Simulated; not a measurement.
# O8W2K4, r2SCAN: a self-consistent calculation at fixed positions

Program: an electronic-structure code (development build), plane waves with its own PAW datasets. The cell is disordered. It was generated, and needn't be a real material.

## Input

Lengths are in Å, energies in eV and positions fractional. Keys for the starting density, mixing and convergence are left out.

```yaml
crystal:
  lattice:
    - [6.292535, -0.388563, -0.652795]
    - [-0.724015, 7.785956, 0.738007]
    - [0.720496, -0.856694, 5.430132]
  atoms:
    - { symbol: O, position: [0.447625, 0.218796, 0.172033] }
    - { symbol: O, position: [0.325275, 0.426487, 0.175128] }
    - { symbol: W, position: [0.359323, 0.79327, 0.540459] }
    - { symbol: W, position: [0.625935, 0.504457, 0.469667] }
    - { symbol: O, position: [0.982224, 0.848948, 0.636206] }
    - { symbol: O, position: [0.027596, 0.727471, 0.987216] }
    - { symbol: O, position: [0.217022, 0.598531, 0.842856] }
    - { symbol: O, position: [0.880835, 0.041516, 0.851928] }
    - { symbol: O, position: [0.460051, 0.4508, 0.881388] }
    - { symbol: O, position: [0.018505, 0.431084, 0.387558] }
    - { symbol: K, position: [0.616634, 0.763796, 0.024887] }
    - { symbol: K, position: [0.855596, 0.389632, 0.943824] }
    - { symbol: K, position: [0.754546, 0.114713, 0.419153] }
    - { symbol: K, position: [0.25702, 0.182168, 0.649879] }
kpoints:
  mp_grid: { grid: [3, 3, 3], shift: [0.0, 0.5, 0.5] }
magnetization:
  spin_polarized: false
scf:
  occupations: { method: fermi_dirac }
  lower_state_search: "off"
hamiltonian:
  pseudopotentials: { kind: paw }
  xc: r2scan
basis:
  ecutwfc: 500
```

## Result

- Free energy: -31480.2802 eV per cell, -2248.5914 eV per atom (its zero depends on the PAW datasets)
- Energy extrapolated to zero smearing: -31480.0471 eV per cell
- Valence electrons: 112
- k-points at the start of the run: 14
- Spin: not polarised

Electrons near each atom are the smooth valence density's integral over a sphere (radii in Å: O 0.95, W 1.40, K 1.40). The spheres may overlap, only waves up to 11 Å⁻¹ are summed, and the values aren't ionic charges.

| Atom | Electrons |
|---|---|
| O 1 | 5.33 |
| O 2 | 5.23 |
| W 3 | 11.79 |
| W 4 | 11.71 |
| O 5 | 5.27 |
| O 6 | 5.28 |
| O 7 | 5.30 |
| O 8 | 5.35 |
| O 9 | 5.40 |
| O 10 | 5.34 |
| K 11 | 7.92 |
| K 12 | 7.90 |
| K 13 | 7.88 |
| K 14 | 7.88 |

Long-wave Fourier components of the smooth valence density, as its integral over the cell times exp(-iG·r), in electrons:

| h k l | d, Å | Re | Im |
|---|---|---|---|
| 0 1 0 | 7.733 | -16.6 | 2.46 |
| 1 0 0 | 6.252 | -7.74 | -0.56 |
| 0 0 1 | 5.528 | -5.05 | 8.55 |
| 1 -1 0 | 5.293 | 3.91 | 2.85 |
| 0 1 -1 | 4.649 | 2.75 | -6.00 |
| 1 1 0 | 4.522 | 12.7 | 3.64 |
| 0 1 1 | 4.359 | -15.5 | 6.84 |
| 1 0 1 | 4.196 | 11.5 | 11.6 |
| 1 0 -1 | 4.088 | -1.12 | -6.70 |
| 1 -1 1 | 3.961 | 5.34 | 6.39 |
| 0 2 0 | 3.866 | -1.71 | 5.30 |
| 1 -1 -1 | 3.698 | 4.12 | -1.74 |
| 1 -2 0 | 3.552 | 3.44 | 10.5 |
| 1 1 -1 | 3.536 | -8.79 | 4.63 |

This state isn't known to be the ground state.
